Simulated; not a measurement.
# Mn2As2Li2NSbCa3, a composed functional: a self-consistent calculation at fixed positions

Program: an electronic-structure code (development build), plane waves with its own PAW datasets. The cell is a stack of two films. It was generated, and needn't be a real material.

## Input

Lengths are in Å, energies in eV and positions fractional. Keys for the starting density, mixing and convergence are left out.

```yaml
crystal:
  lattice:
    - [5.341846, 0.021577, 0.015203]
    - [-0.017822, -4.454808, 0.006734]
    - [0.02619, -0.014045, 9.387297]
  atoms:
    - { symbol: Mn, position: [0.265301, 0.853969, 0.110239], spin: 4.5 }
    - { symbol: Mn, position: [0.338782, 0.360761, 0.358247], spin: -4.5 }
    - { symbol: As, position: [0.071884, 0.3353, 0.137453] }
    - { symbol: As, position: [0.552797, 0.906158, 0.358808] }
    - { symbol: Li, position: [0.777366, 0.817041, 0.089018] }
    - { symbol: Li, position: [0.799918, 0.333222, 0.370174] }
    - { symbol: "N", position: [0.341735, 0.555784, 0.866016] }
    - { symbol: Sb, position: [0.916363, 0.165996, 0.622541] }
    - { symbol: Ca, position: [0.365813, 0.129239, 0.827305] }
    - { symbol: Ca, position: [0.424098, 0.620955, 0.58958] }
    - { symbol: Ca, position: [0.886243, 0.645111, 0.829969] }
kpoints:
  mp_grid: { grid: [4, 4, 2], shift: [0.5, 0.0, 0.0] }
magnetization:
  spin_polarized: true
scf:
  occupations: { method: fermi_dirac, width: 0.0426 }
hamiltonian:
  pseudopotentials: { kind: paw }
  xc: { exchange: r2scan, correlation: pbe }
basis:
  ecutwfc: 500
```

## Result

- Free energy: -30297.2136 eV per cell, -2754.2921 eV per atom (its zero depends on the PAW datasets)
- Energy extrapolated to zero smearing: -30297.2133 eV per cell
- Valence electrons: 116
- k-points at the start of the run: 16
- Spin: collinear
- Total spin moment of the cell: about 0.0 μB

Electrons near each atom are the smooth valence density's integral over a sphere (radii in Å: Mn 1.40, As 1.40, Li 1.40, N 1.02, Sb 1.40, Ca 1.40). The spheres may overlap, only waves up to 11 Å⁻¹ are summed, and the values aren't ionic charges. The spin moments are the program's own, from other spheres that don't overlap.

| Atom | Electrons | Spin moment, μB |
|---|---|---|
| Mn 1 | 14.06 | 4.01 |
| Mn 2 | 14.24 | -3.83 |
| As 3 | 14.29 | -0.03 |
| As 4 | 14.36 | -0.01 |
| Li 5 | 2.65 | 0.02 |
| Li 6 | 3.07 | 0.00 |
| N 7 | 4.77 | 0.01 |
| Sb 8 | 13.30 | -0.02 |
| Ca 9 | 8.95 | 0.00 |
| Ca 10 | 8.62 | -0.04 |
| Ca 11 | 8.54 | 0.00 |

Long-wave Fourier components of the smooth valence density, as its integral over the cell times exp(-iG·r), in electrons:

| h k l | d, Å | Re | Im |
|---|---|---|---|
| 0 0 1 | 9.387 | -3.25 | -11.2 |
| 1 0 0 | 5.342 | -5.57 | -22.9 |
| 0 0 2 | 4.694 | -9.33 | -1.51 |
| 1 0 1 | 4.654 | 1.70 | -4.81 |
| 1 0 -1 | 4.631 | 28.1 | -21.1 |
| 0 1 0 | 4.455 | 0.24 | -6.47 |
| 0 1 1 | 4.029 | -2.12 | 6.31 |
| 0 1 -1 | 4.020 | 0.67 | 11.9 |
| 1 0 2 | 3.536 | -4.20 | -29.9 |
| 1 0 -2 | 3.516 | 3.42 | 30.5 |
| 1 -1 0 | 3.435 | -2.21 | 22.6 |
| 1 1 0 | 3.408 | -9.86 | -9.60 |
| 0 1 2 | 3.236 | -0.98 | 0.81 |
| 1 -1 1 | 3.227 | 2.09 | -11.8 |

This state isn't known to be the ground state.
